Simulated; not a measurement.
# Ce4Pd2P4O2, a composed functional: a self-consistent calculation at fixed positions

Program: an electronic-structure code (development build), plane waves with its own PAW datasets. The cell is a known structure type with other elements put in, at an estimated volume. It was generated, and needn't be a real material.

## Input

Lengths are in Å, energies in eV and positions fractional. Keys for the starting density, mixing and convergence are left out.

```yaml
crystal:
  lattice:
    - [0.0, 4.142789, 0.0]
    - [7.391321, -2.071394, 0.0]
    - [-1.008629, 2.071394, -7.368385]
  atoms:
    - { symbol: Ce, position: [0.13162, 0.95219, 0.68895] }
    - { symbol: Ce, position: [0.86838, 0.04781, 0.31105] }
    - { symbol: Ce, position: [0.17243, 0.61335, 0.26849] }
    - { symbol: Ce, position: [0.82757, 0.38665, 0.73151] }
    - { symbol: Pd, position: [0.41128, 0.69824, 0.87568] }
    - { symbol: Pd, position: [0.58872, 0.30176, 0.12432] }
    - { symbol: P, position: [0.14855, 0.2694, 0.9723] }
    - { symbol: P, position: [0.85145, 0.7306, 0.0277] }
    - { symbol: P, position: [0.54815, 0.6446, 0.5483] }
    - { symbol: P, position: [0.45185, 0.3554, 0.4517] }
    - { symbol: O, position: [0.2784, 0.9264, 0.3696] }
    - { symbol: O, position: [0.7216, 0.0736, 0.6304] }
kpoints:
  mp_grid: { grid: [5, 3, 3], shift: [0.0, 0.0, 0.0] }
magnetization:
  spin_polarized: false
scf:
  occupations: { method: fermi_dirac, width: 0.039 }
  lower_state_search: "off"
hamiltonian:
  pseudopotentials: { kind: paw }
  xc:
    exchange: { pbe: { weight: 1.0, kappa: 1.113, mu: 0.1653 } }
    correlation: lda
basis:
  ecutwfc: 420
```

## Result

- Free energy: -44531.3317 eV per cell, -3710.9443 eV per atom (its zero depends on the PAW datasets)
- Energy extrapolated to zero smearing: -44531.2503 eV per cell
- Valence electrons: 116
- k-points at the start of the run: 23
- Spin: not polarised

Electrons near each atom are the smooth valence density's integral over a sphere (radii in Å: Ce 1.40, Pd 1.40, P 1.39, O 0.95). The spheres may overlap, only waves up to 11 Å⁻¹ are summed, and the values aren't ionic charges.

| Atom | Electrons |
|---|---|
| Ce 1 | 9.40 |
| Ce 2 | 9.40 |
| Ce 3 | 9.41 |
| Ce 4 | 9.41 |
| Pd 5 | 17.58 |
| Pd 6 | 17.58 |
| P 7 | 4.82 |
| P 8 | 4.82 |
| P 9 | 4.87 |
| P 10 | 4.87 |
| O 11 | 5.74 |
| O 12 | 5.74 |

Long-wave Fourier components of the smooth valence density, as its integral over the cell times exp(-iG·r), in electrons:

| h k l | d, Å | Re | Im |
|---|---|---|---|
| 0 0 1 | 7.368 | 6.40 | 0.00 |
| 0 1 0 | 7.323 | -2.72 | 0.00 |
| 0 1 -1 | 5.587 | -3.93 | 0.00 |
| 0 1 1 | 4.874 | -25.6 | 0.00 |
| 1 0 0 | 3.884 | -12.1 | 0.00 |
| 1 -1 1 | 3.884 | -12.1 | 0.00 |
| 1 0 1 | 3.813 | -10.3 | 0.00 |
| 1 -1 0 | 3.813 | -10.3 | 0.00 |
| 0 0 2 | 3.684 | -12.0 | 0.00 |
| 0 2 0 | 3.662 | -9.80 | 0.00 |
| 0 1 -2 | 3.486 | 21.4 | 0.00 |
| 0 2 -1 | 3.472 | -26.4 | 0.00 |
| 1 0 -1 | 3.153 | -11.2 | 0.00 |
| 1 -1 2 | 3.153 | -11.2 | 0.00 |

This state isn't known to be the ground state.
